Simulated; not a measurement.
# O8Lu2V2, r2SCAN: a self-consistent calculation at fixed positions

Program: an electronic-structure code (development build), plane waves with its own PAW datasets. The cell is strained, with displaced atoms. It was generated, and needn't be a real material.

## Input

Lengths are in Å, energies in eV and positions fractional. Keys for the starting density, mixing and convergence are left out.

```yaml
crystal:
  lattice:
    - [-3.46557194, 3.46663549, 3.05925062]
    - [3.47298878, -3.4650128, 3.06581233]
    - [3.46281529, 3.46225615, -3.05741297]
  atoms:
    - { symbol: O, position: [0.53794753, 0.34827569, 0.20067266] }
    - { symbol: O, position: [0.12864892, 0.43119419, 0.31466292] }
    - { symbol: O, position: [0.1632134, 0.34880168, 0.81704814] }
    - { symbol: O, position: [0.10525846, 0.80278687, 0.68645788] }
    - { symbol: O, position: [0.2067476, 0.89214735, 0.29968358] }
    - { symbol: O, position: [0.65697116, 0.47257785, 0.8021885] }
    - { symbol: O, position: [0.59072365, 0.89213884, 0.69747326] }
    - { symbol: O, position: [0.66509874, 0.84046814, 0.19101568] }
    - { symbol: Lu, position: [0.02209881, 0.03460043, 0.01596263] }
    - { symbol: Lu, position: [0.75211971, 0.2583503, 0.50652739] }
    - { symbol: V, position: [0.50214265, 0.51514954, 0.00841912] }
    - { symbol: V, position: [0.26595562, 0.76281439, 0.50379313] }
kpoints:
  mp_grid: { grid: [4, 4, 4], shift: [0.5, 0.0, 0.5] }
magnetization:
  spin_polarized: false
scf:
  occupations: { method: methfessel_paxton, width: 0.0208 }
  lower_state_search: "off"
hamiltonian:
  pseudopotentials: { kind: paw }
  xc: r2scan
basis:
  ecutwfc: 500
```

## Result

- Free energy: -39885.0456 eV per cell, -3323.7538 eV per atom (its zero depends on the PAW datasets)
- Energy extrapolated to zero smearing: -39885.0456 eV per cell
- Valence electrons: 124
- k-points at the start of the run: 32
- Spin: not polarised

Electrons near each atom are the smooth valence density's integral over a sphere (radii in Å: O 0.95, Lu 1.40, V 1.40). The spheres may overlap, only waves up to 11 Å⁻¹ are summed, and the values aren't ionic charges.

| Atom | Electrons |
|---|---|
| O 1 | 5.83 |
| O 2 | 5.94 |
| O 3 | 5.92 |
| O 4 | 5.86 |
| O 5 | 5.90 |
| O 6 | 5.80 |
| O 7 | 5.94 |
| O 8 | 6.00 |
| Lu 9 | 22.95 |
| Lu 10 | 22.88 |
| V 11 | 16.33 |
| V 12 | 16.87 |

Long-wave Fourier components of the smooth valence density, as its integral over the cell times exp(-iG·r), in electrons:

| h k l | d, Å | Re | Im |
|---|---|---|---|
| 1 -1 0 | 4.904 | 1.33 | 1.72 |
| 0 0 1 | 4.900 | -0.20 | -1.66 |
| 0 1 0 | 4.597 | 6.21 | -9.38 |
| 1 0 0 | 4.590 | 6.13 | 3.94 |
| 0 1 -1 | 4.588 | 7.46 | 4.84 |
| 1 0 -1 | 4.586 | 9.99 | -8.53 |
| 1 -1 -1 | 3.468 | 59.7 | 6.23 |
| 1 -1 1 | 3.464 | 59.6 | 0.06 |
| 1 1 -1 | 3.062 | -4.44 | -3.15 |
| 1 -2 0 | 2.770 | 3.45 | -0.15 |
| 0 1 1 | 2.769 | 3.78 | -0.56 |
| 1 -2 1 | 2.767 | 1.72 | 4.61 |
| 1 0 1 | 2.767 | 2.53 | -6.35 |
| 2 -1 0 | 2.765 | 4.80 | -4.15 |

This state isn't known to be the ground state.
